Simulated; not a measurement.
# Tb2O6B2, PBE: a self-consistent calculation at fixed positions

Program: an electronic-structure code (development build), plane waves with its own PAW datasets. The cell is a known structure type with other elements put in, at an estimated volume. It was generated, and needn't be a real material.

## Input

Lengths are in Å, energies in eV and positions fractional. Keys for the starting density, mixing and convergence are left out.

```yaml
crystal:
  lattice:
    - [2.472918, 4.283215, 0.0]
    - [-2.472918, 4.283215, 0.0]
    - [-2.472918, 1.427735, 5.437572]
  symmetry: { detect: false, time_reversal: true }
  atoms:
    - { symbol: Tb, position: [0.0, 0.0, 0.0], spin: 6.0 }
    - { symbol: Tb, position: [0.5, 0.0, 0.5], spin: 6.0 }
    - { symbol: O, position: [0.9713, 0.7787, 0.75] }
    - { symbol: O, position: [0.25, 0.2213, 0.75] }
    - { symbol: O, position: [0.5287, 0.5, 0.75] }
    - { symbol: O, position: [0.0287, 0.2213, 0.25] }
    - { symbol: O, position: [0.75, 0.7787, 0.25] }
    - { symbol: O, position: [0.4713, 0.5, 0.25] }
    - { symbol: B, position: [0.25, 0.5, 0.75] }
    - { symbol: B, position: [0.75, 0.5, 0.25] }
kpoints:
  mp_grid: { grid: [4, 5, 4], shift: [0.0, 0.0, 0.0] }
magnetization:
  spin_polarized: true
  magnetic_field: -2.46
scf:
  occupations: { method: gaussian, width: 0.1056 }
  lower_state_search: standard
hamiltonian:
  pseudopotentials: { kind: paw }
  xc: pbe
basis:
  ecutwfc: 420
```

## Result

- Free energy: -23619.0815 eV per cell, -2361.9081 eV per atom (its zero depends on the PAW datasets)
- Energy extrapolated to zero smearing: -23619.0814 eV per cell
- Valence electrons: 80
- k-points at the start of the run: 42
- Spin: collinear
- Total spin moment of the cell: about 0.0 μB

Electrons near each atom are the smooth valence density's integral over a sphere (radii in Å: Tb 1.40, O 0.95, B 1.15). The spheres may overlap, only waves up to 11 Å⁻¹ are summed, and the values aren't ionic charges. The spin moments are the program's own, from other spheres that don't overlap.

| Atom | Electrons | Spin moment, μB |
|---|---|---|
| Tb 1 | 16.91 | -5.81 |
| Tb 2 | 16.91 | 5.81 |
| O 3 | 5.92 | 0.00 |
| O 4 | 5.92 | 0.00 |
| O 5 | 5.92 | 0.00 |
| O 6 | 5.92 | 0.00 |
| O 7 | 5.92 | 0.00 |
| O 8 | 5.92 | 0.00 |
| B 9 | 5.33 | 0.00 |
| B 10 | 5.33 | 0.00 |

Long-wave Fourier components of the smooth valence density, as the integral over the cell of the density times exp(-iG·r), in electrons:

| h k l | d, Å | Re | Im |
|---|---|---|---|
| 0 1 0 | 3.792 | 17.2 | 0.00 |
| 1 0 -1 | 3.792 | 17.2 | 0.00 |
| 1 1 1 | 3.792 | 17.2 | 0.00 |
| 1 1 -1 | 2.954 | 30.9 | 0.00 |
| 0 1 2 | 2.954 | 30.9 | 0.00 |
| 1 0 1 | 2.954 | 30.9 | 0.00 |
| 0 0 2 | 2.719 | -6.25 | 0.00 |
| 1 -1 -1 | 2.473 | 11.0 | 0.00 |
| 1 2 1 | 2.473 | 11.0 | 0.00 |
| 2 1 0 | 2.473 | 11.0 | 0.00 |
| 1 -1 0 | 2.251 | 16.6 | 0.00 |
| 1 -1 -2 | 2.251 | -16.6 | 0.00 |
| 1 2 0 | 2.251 | -16.6 | 0.00 |
| 2 1 -1 | 2.251 | 16.6 | 0.00 |

This state isn't known to be the ground state. An open f shell has many self-consistent states, and a run often ends in a higher one.
